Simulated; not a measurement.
# Na2H6FeO6, PBEsol: a self-consistent calculation at fixed positions

Program: an electronic-structure code (development build), plane waves with its own PAW datasets. The cell is a known structure type with other elements put in, at an estimated volume. It was generated, and needn't be a real material.

## Input

Lengths are in Å, energies in eV and positions fractional. Keys for the starting density, mixing and convergence are left out.

```yaml
crystal:
  lattice:
    - [2.87412942, 1.65938394, 4.569176]
    - [-2.87412942, 1.65938394, 4.569176]
    - [0.0, -3.31875789, 4.569176]
  atoms:
    - { symbol: Na, position: [0.3322, 0.3322, 0.3322] }
    - { symbol: Na, position: [0.6678, 0.6678, 0.6678] }
    - { symbol: H, position: [0.410708, 0.174656, 0.858802] }
    - { symbol: H, position: [0.858802, 0.410708, 0.174656] }
    - { symbol: H, position: [0.174656, 0.858802, 0.410708] }
    - { symbol: H, position: [0.589292, 0.825344, 0.141198] }
    - { symbol: H, position: [0.141198, 0.589292, 0.825344] }
    - { symbol: H, position: [0.825344, 0.141198, 0.589292] }
    - { symbol: Fe, position: [0.0, 0.0, 0.0] }
    - { symbol: O, position: [0.3692, 0.0837, 0.7886] }
    - { symbol: O, position: [0.7886, 0.3692, 0.0837] }
    - { symbol: O, position: [0.0837, 0.7886, 0.3692] }
    - { symbol: O, position: [0.6308, 0.9163, 0.2114] }
    - { symbol: O, position: [0.2114, 0.6308, 0.9163] }
    - { symbol: O, position: [0.9163, 0.2114, 0.6308] }
kpoints:
  mp_grid: { grid: [4, 4, 4], shift: [0.5, 0.5, 0.5] }
magnetization:
  spin_polarized: true
scf:
  occupations: { method: methfessel_paxton, width: 0.1604 }
hamiltonian:
  pseudopotentials: { kind: paw }
  xc: pbesol
basis:
  ecutwfc: 420
```

## Result

- Free energy: -10861.5299 eV per cell, -724.1020 eV per atom (its zero depends on the PAW datasets)
- Energy extrapolated to zero smearing: -10861.5350 eV per cell
- Valence electrons: 76
- k-points at the start of the run: 12
- Spin: collinear
- Total spin moment of the cell: about 2.0 μB

Electrons near each atom are the smooth valence density's integral over a sphere (radii in Å: Na 1.40, H 0.66, Fe 1.40, O 0.95). The spheres may overlap, only waves up to 11 Å⁻¹ are summed, and the values aren't ionic charges. The spin moments are the program's own, from other spheres that don't overlap.

| Atom | Electrons | Spin moment, μB |
|---|---|---|
| Na 1 | 8.52 | 0.00 |
| Na 2 | 8.52 | 0.00 |
| H 3 | 1.14 | 0.00 |
| H 4 | 1.14 | 0.00 |
| H 5 | 1.14 | 0.00 |
| H 6 | 1.14 | 0.00 |
| H 7 | 1.14 | 0.00 |
| H 8 | 1.14 | 0.00 |
| Fe 9 | 16.03 | 1.73 |
| O 10 | 5.81 | 0.01 |
| O 11 | 5.81 | 0.01 |
| O 12 | 5.81 | 0.01 |
| O 13 | 5.81 | 0.01 |
| O 14 | 5.81 | 0.01 |
| O 15 | 5.81 | 0.01 |

Long-wave Fourier components of the smooth valence density, as its integral over the cell times exp(-iG·r), in electrons:

| h k l | d, Å | Re | Im |
|---|---|---|---|
| 0 0 1 | 4.679 | 10.8 | 0.00 |
| 0 1 0 | 4.679 | 10.8 | 0.00 |
| 1 0 0 | 4.679 | 10.8 | 0.00 |
| 1 1 1 | 4.569 | 26.6 | 0.00 |
| 1 0 1 | 4.028 | 8.12 | 0.00 |
| 0 1 1 | 4.028 | 8.12 | 0.00 |
| 1 1 0 | 4.028 | 8.12 | 0.00 |
| 0 1 -1 | 2.874 | 10.8 | 0.00 |
| 1 -1 0 | 2.874 | 10.8 | 0.00 |
| 1 0 -1 | 2.874 | 10.8 | 0.00 |
| 1 1 2 | 2.823 | 1.97 | 0.00 |
| 1 2 1 | 2.823 | 1.97 | 0.00 |
| 2 1 1 | 2.823 | 1.97 | 0.00 |
| 1 -1 1 | 2.449 | -0.94 | 0.00 |

This state isn't known to be the ground state.
